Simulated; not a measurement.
# Pb4Yb4, PBE: a self-consistent calculation at fixed positions

Program: an electronic-structure code (development build), plane waves with its own PAW datasets. The cell matches entry 1537924 of the Crystallography Open Database, at 1.038 times its volume per atom.

## Input

Lengths are in Å, energies in eV and positions fractional. Keys for the starting density, mixing and convergence are left out.

```yaml
crystal:
  lattice:
    - [5.14829556, 0.0, 0.0]
    - [0.0, 10.29659112, 0.0]
    - [0.0, 0.0, 4.49830426]
  atoms:
    - { symbol: Pb, position: [0.0, 0.0, 0.0], spin: 0.0 }
    - { symbol: Pb, position: [0.0, 0.5, 0.0], spin: 0.0 }
    - { symbol: Pb, position: [0.5, 0.25, 0.0], spin: 0.0 }
    - { symbol: Pb, position: [0.5, 0.75, 0.0], spin: 0.0 }
    - { symbol: Yb, position: [0.0, 0.25, 0.5], spin: 1.0 }
    - { symbol: Yb, position: [0.0, 0.75, 0.5], spin: 1.0 }
    - { symbol: Yb, position: [0.5, 0.0, 0.5], spin: 1.0 }
    - { symbol: Yb, position: [0.5, 0.5, 0.5], spin: 1.0 }
kpoints:
  mp_grid: { grid: [4, 2, 4], shift: [0.5, 0.5, 0.5] }
magnetization:
  spin_polarized: true
scf:
  occupations: { method: cold, width: 0.0157 }
hamiltonian:
  pseudopotentials: { kind: paw }
  xc: pbe
basis:
  ecutwfc: 420
```

## Result

- Free energy: -102809.5796 eV per cell, -12851.1974 eV per atom (its zero depends on the PAW datasets)
- Energy extrapolated to zero smearing: -102809.5788 eV per cell
- Valence electrons: 152
- k-points at the start of the run: 4
- Spin: collinear
- Total spin moment of the cell: about 0.5 μB

Electrons near each atom are the smooth valence density's integral over a sphere (radii in Å: Pb 1.40, Yb 1.40). The spheres may overlap, only waves up to 11 Å⁻¹ are summed, and the values aren't ionic charges. The spin moments are the program's own, from other spheres that don't overlap.

| Atom | Electrons | Spin moment, μB |
|---|---|---|
| Pb 1 | 12.09 | 0.04 |
| Pb 2 | 12.09 | 0.04 |
| Pb 3 | 12.09 | 0.04 |
| Pb 4 | 12.09 | 0.04 |
| Yb 5 | 22.00 | 0.05 |
| Yb 6 | 22.00 | 0.05 |
| Yb 7 | 22.00 | 0.05 |
| Yb 8 | 22.00 | 0.05 |

Long-wave Fourier components of the smooth valence density, as its integral over the cell times exp(-iG·r), in electrons:

| h k l | d, Å | Re | Im |
|---|---|---|---|
| 0 0 1 | 4.498 | -37.5 | 0.00 |
| 1 2 0 | 3.640 | -36.6 | 0.00 |
| 1 -2 0 | 3.640 | -36.6 | 0.00 |
| 1 2 1 | 2.830 | 91.4 | 0.00 |
| 1 2 -1 | 2.830 | 91.4 | 0.00 |
| 1 -2 1 | 2.830 | 91.4 | 0.00 |
| 1 -2 -1 | 2.830 | 91.4 | 0.00 |
| 0 4 0 | 2.574 | 84.8 | 0.00 |
| 2 0 0 | 2.574 | 84.8 | 0.00 |
| 0 0 2 | 2.249 | 73.8 | 0.00 |
| 0 4 1 | 2.234 | -33.3 | 0.00 |
| 0 4 -1 | 2.234 | -33.3 | 0.00 |
| 2 0 1 | 2.234 | -33.3 | 0.00 |
| 2 0 -1 | 2.234 | -33.3 | 0.00 |

This state isn't known to be the ground state.
